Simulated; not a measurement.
# PtHMnBe2Te2, r2SCAN: a self-consistent calculation at fixed positions

Program: an electronic-structure code (development build), plane waves with its own PAW datasets. The cell is a stack of two films. It was generated, and needn't be a real material.

## Input

Lengths are in Å, energies in eV and positions fractional. Keys for the starting density, mixing and convergence are left out.

```yaml
crystal:
  lattice:
    - [3.903403, -0.021406, -0.031189]
    - [0.030273, -5.448409, 0.022201]
    - [-0.054688, -0.027527, 6.886786]
  atoms:
    - { symbol: Pt, position: [0.653745, 0.521733, 0.137105] }
    - { symbol: H, position: [0.157752, 0.266516, 0.182708] }
    - { symbol: Mn, position: [0.168751, 0.816419, 0.145483] }
    - { symbol: Be, position: [0.038123, 0.454906, 0.472599] }
    - { symbol: Be, position: [0.539456, 0.963701, 0.810441] }
    - { symbol: Te, position: [0.508065, 0.718979, 0.463878] }
    - { symbol: Te, position: [0.049347, 0.210915, 0.800866] }
kpoints:
  mp_grid: { grid: [5, 4, 3], shift: [0.5, 0.5, 0.5] }
magnetization:
  spin_polarized: true
scf:
  occupations: { method: fermi_dirac }
hamiltonian:
  pseudopotentials: { kind: paw }
  xc: r2scan
basis:
  ecutwfc: 500
```

## Result

- Free energy: -30630.7088 eV per cell, -4375.8155 eV per atom (its zero depends on the PAW datasets)
- Energy extrapolated to zero smearing: -30630.6753 eV per cell
- Valence electrons: 70
- k-points at the start of the run: 30
- Spin: collinear
- Total spin moment of the cell: about 4.7 μB

Electrons near each atom are the smooth valence density's integral over a sphere (radii in Å: Pt 1.40, H 0.66, Mn 1.40, Be 1.31, Te 1.40). The spheres may overlap, only waves up to 11 Å⁻¹ are summed, and the values aren't ionic charges. The spin moments are the program's own, from other spheres that don't overlap.

| Atom | Electrons | Spin moment, μB |
|---|---|---|
| Pt 1 | 16.97 | 0.16 |
| H 2 | 0.54 | -0.01 |
| Mn 3 | 14.07 | 4.11 |
| Be 4 | 1.64 | 0.03 |
| Be 5 | 1.66 | -0.01 |
| Te 6 | 14.33 | 0.00 |
| Te 7 | 14.20 | 0.01 |

Long-wave Fourier components of the smooth valence density, as its integral over the cell times exp(-iG·r), in electrons:

| h k l | d, Å | Re | Im |
|---|---|---|---|
| 0 0 1 | 6.886 | 9.07 | -12.6 |
| 0 1 0 | 5.448 | -9.34 | 13.3 |
| 0 1 1 | 4.290 | 21.4 | 4.06 |
| 0 1 -1 | 4.256 | -24.5 | -17.9 |
| 1 0 0 | 3.903 | -1.92 | -2.93 |
| 0 0 2 | 3.443 | -4.09 | -11.8 |
| 1 0 -1 | 3.419 | 9.04 | -12.6 |
| 1 0 1 | 3.372 | 13.5 | 10.7 |
| 1 1 0 | 3.190 | 14.7 | -29.2 |
| 1 -1 0 | 3.156 | 8.45 | 1.97 |
| 0 1 2 | 2.921 | 7.86 | 20.3 |
| 1 1 -1 | 2.903 | 7.84 | 12.4 |
| 0 1 -2 | 2.900 | -14.8 | 5.75 |
| 1 -1 -1 | 2.889 | 18.0 | -18.7 |

This state isn't known to be the ground state.
